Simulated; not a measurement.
# EuAs, r2SCAN: a self-consistent calculation at fixed positions

Program: an electronic-structure code (development build), plane waves with its own PAW datasets. The cell is a known structure type with other elements put in, at an estimated volume. It was generated, and needn't be a real material.

## Input

Lengths are in Å, energies in eV and positions fractional. Keys for the starting density, mixing and convergence are left out.

```yaml
crystal:
  lattice:
    - [0.0, 3.013324, 3.013324]
    - [3.013324, 0.0, 3.013324]
    - [3.013324, 3.013324, 0.0]
  atoms:
    - { symbol: Eu, position: [0.0, 0.0, 0.0] }
    - { symbol: As, position: [0.5, 0.5, 0.5] }
kpoints:
  mp_grid: { grid: [5, 5, 5], shift: [0.0, 0.0, 0.0] }
magnetization:
  spin_polarized: false
scf:
  occupations: { method: fermi_dirac }
  lower_state_search: standard
hamiltonian:
  pseudopotentials: { kind: paw }
  xc: r2scan
basis:
  ecutwfc: 500
```

## Result

- Free energy: -13640.6197 eV per cell, -6820.3099 eV per atom (its zero depends on the PAW datasets)
- Energy extrapolated to zero smearing: -13640.6030 eV per cell
- Valence electrons: 32
- k-points at the start of the run: 63 (the crystal's symmetry wasn't imposed)
- Spin: not polarised

Electrons near each atom are the smooth valence density's integral over a sphere (radii in Å: Eu 1.40, As 1.40). The spheres may overlap, only waves up to 11 Å⁻¹ are summed, and the values aren't ionic charges.

| Atom | Electrons |
|---|---|
| Eu 1 | 14.61 |
| As 2 | 14.21 |

Long-wave Fourier components of the smooth valence density, as the integral over the cell of the density times exp(-iG·r), in electrons:

| h k l | d, Å | Re | Im |
|---|---|---|---|
| 0 1 0 | 3.479 | -0.36 | 0.00 |
| 1 0 0 | 3.479 | -0.36 | 0.00 |
| 0 0 1 | 3.479 | -0.36 | 0.00 |
| 1 1 1 | 3.479 | -0.36 | 0.00 |
| 0 1 1 | 3.013 | 19.8 | 0.00 |
| 1 0 1 | 3.013 | 19.8 | 0.00 |
| 1 1 0 | 3.013 | 19.8 | 0.00 |
| 0 1 -1 | 2.131 | 14.0 | 0.00 |
| 1 0 -1 | 2.131 | 14.0 | 0.00 |
| 1 1 2 | 2.131 | 14.0 | 0.00 |
| 1 2 1 | 2.131 | 14.0 | 0.00 |
| 1 -1 0 | 2.131 | 14.0 | 0.00 |
| 2 1 1 | 2.131 | 14.0 | 0.00 |
| 0 2 1 | 1.817 | -1.38 | 0.00 |

This state isn't known to be the ground state. Spin polarisation was switched off, and a magnetic state may lie much lower.
